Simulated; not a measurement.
# Li2GePd, a composed functional: a self-consistent calculation at fixed positions

Program: an electronic-structure code (development build), plane waves with its own PAW datasets. The cell is a known structure type with other elements put in, at an estimated volume. It was generated, and needn't be a real material.

## Input

Lengths are in Å, energies in eV and positions fractional. Keys for the starting density, mixing and convergence are left out.

```yaml
crystal:
  lattice:
    - [0.0, 3.019736, 3.019736]
    - [3.019736, 0.0, 3.019736]
    - [3.019736, 3.019736, 0.0]
  atoms:
    - { symbol: Li, position: [0.25, 0.25, 0.25] }
    - { symbol: Li, position: [0.5, 0.5, 0.5] }
    - { symbol: Ge, position: [0.0, 0.0, 0.0] }
    - { symbol: Pd, position: [0.75, 0.75, 0.75] }
kpoints:
  mp_grid: { grid: [5, 5, 5], shift: [0.0, 0.0, 0.0] }
magnetization:
  spin_polarized: false
scf:
  occupations: { method: methfessel_paxton, width: 0.0293 }
  lower_state_search: "off"
hamiltonian:
  pseudopotentials: { kind: paw }
  xc: { exchange: r2scan, correlation: pbe }
basis:
  ecutwfc: 500
```

## Result

- Free energy: -11699.9389 eV per cell, -2924.9847 eV per atom (its zero depends on the PAW datasets)
- Energy extrapolated to zero smearing: -11699.9387 eV per cell
- Valence electrons: 38
- k-points at the start of the run: 10
- Spin: not polarised

Electrons near each atom are the smooth valence density's integral over a sphere (radii in Å: Li 1.40, Ge 1.40, Pd 1.40). The spheres may overlap, only waves up to 11 Å⁻¹ are summed, and the values aren't ionic charges.

| Atom | Electrons |
|---|---|
| Li 1 | 3.00 |
| Li 2 | 2.94 |
| Ge 3 | 13.05 |
| Pd 4 | 17.45 |

Long-wave Fourier components of the smooth valence density, as the integral over the cell of the density times exp(-iG·r), in electrons:

| h k l | d, Å | Re | Im |
|---|---|---|---|
| 0 0 1 | 3.487 | 8.45 | 11.0 |
| 0 1 0 | 3.487 | 8.45 | 11.0 |
| 1 0 0 | 3.487 | 8.45 | 11.0 |
| 1 1 1 | 3.487 | 8.45 | -11.0 |
| 0 1 1 | 3.020 | -2.02 | 0.00 |
| 1 0 1 | 3.020 | -2.02 | 0.00 |
| 1 1 0 | 3.020 | -2.02 | 0.00 |
| 0 1 -1 | 2.135 | 18.8 | 0.00 |
| 1 0 -1 | 2.135 | 18.8 | 0.00 |
| 1 1 2 | 2.135 | 18.8 | 0.00 |
| 1 -1 0 | 2.135 | 18.8 | 0.00 |
| 1 2 1 | 2.135 | 18.8 | 0.00 |
| 2 1 1 | 2.135 | 18.8 | 0.00 |
| 0 1 2 | 1.821 | 5.29 | -4.91 |

This state isn't known to be the ground state.
